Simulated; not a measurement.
# CaSe, PBE: a self-consistent calculation at fixed positions

Program: an electronic-structure code (development build), plane waves with its own PAW datasets. The cell is strained, with displaced atoms. It was generated, and needn't be a real material.

## Input

Lengths are in Å, energies in eV and positions fractional. Keys for the starting density, mixing and convergence are left out.

```yaml
crystal:
  lattice:
    - [-0.000558, 2.948351, 2.951164]
    - [2.948145, 0.003828, 2.946777]
    - [2.945664, 2.941484, 0.006309]
  atoms:
    - { symbol: Ca, position: [0.014916, 0.991133, 0.01014] }
    - { symbol: Se, position: [0.507074, 0.474596, 0.462986] }
kpoints:
  mp_grid: { grid: [5, 5, 5], shift: [0.5, 0.0, 0.5] }
magnetization:
  spin_polarized: false
scf:
  occupations: { method: fermi_dirac }
  lower_state_search: "off"
hamiltonian:
  pseudopotentials: { kind: paw }
  xc: pbe
basis:
  ecutwfc: 420
```

## Result

- Free energy: -7289.8842 eV per cell, -3644.9421 eV per atom (its zero depends on the PAW datasets)
- Energy extrapolated to zero smearing: -7289.8842 eV per cell
- Valence electrons: 26
- k-points at the start of the run: 63
- Spin: not polarised

Electrons near each atom are the smooth valence density's integral over a sphere (radii in Å: Ca 1.40, Se 1.40). The spheres may overlap, only waves up to 11 Å⁻¹ are summed, and the values aren't ionic charges.

| Atom | Electrons |
|---|---|
| Ca 1 | 8.48 |
| Se 2 | 15.15 |

Long-wave Fourier components of the smooth valence density, as its integral over the cell times exp(-iG·r), in electrons:

| h k l | d, Å | Re | Im |
|---|---|---|---|
| 1 0 0 | 3.405 | -5.69 | -0.06 |
| 1 1 1 | 3.405 | -4.98 | -4.69 |
| 0 1 0 | 3.399 | -5.52 | -1.54 |
| 0 0 1 | 3.395 | -5.35 | -3.14 |
| 0 1 1 | 2.947 | 15.5 | 4.10 |
| 1 1 0 | 2.946 | 16.3 | 1.04 |
| 1 0 1 | 2.943 | 16.1 | 1.17 |
| 2 1 1 | 2.086 | 11.4 | 1.67 |
| 1 2 1 | 2.084 | 10.9 | 3.74 |
| 1 -1 0 | 2.084 | 11.6 | -2.20 |
| 1 0 -1 | 2.083 | 11.5 | -2.32 |
| 1 1 2 | 2.081 | 10.5 | 3.79 |
| 0 1 -1 | 2.078 | 11.8 | -0.14 |
| 2 2 1 | 1.778 | -3.15 | -3.47 |

This state isn't known to be the ground state.
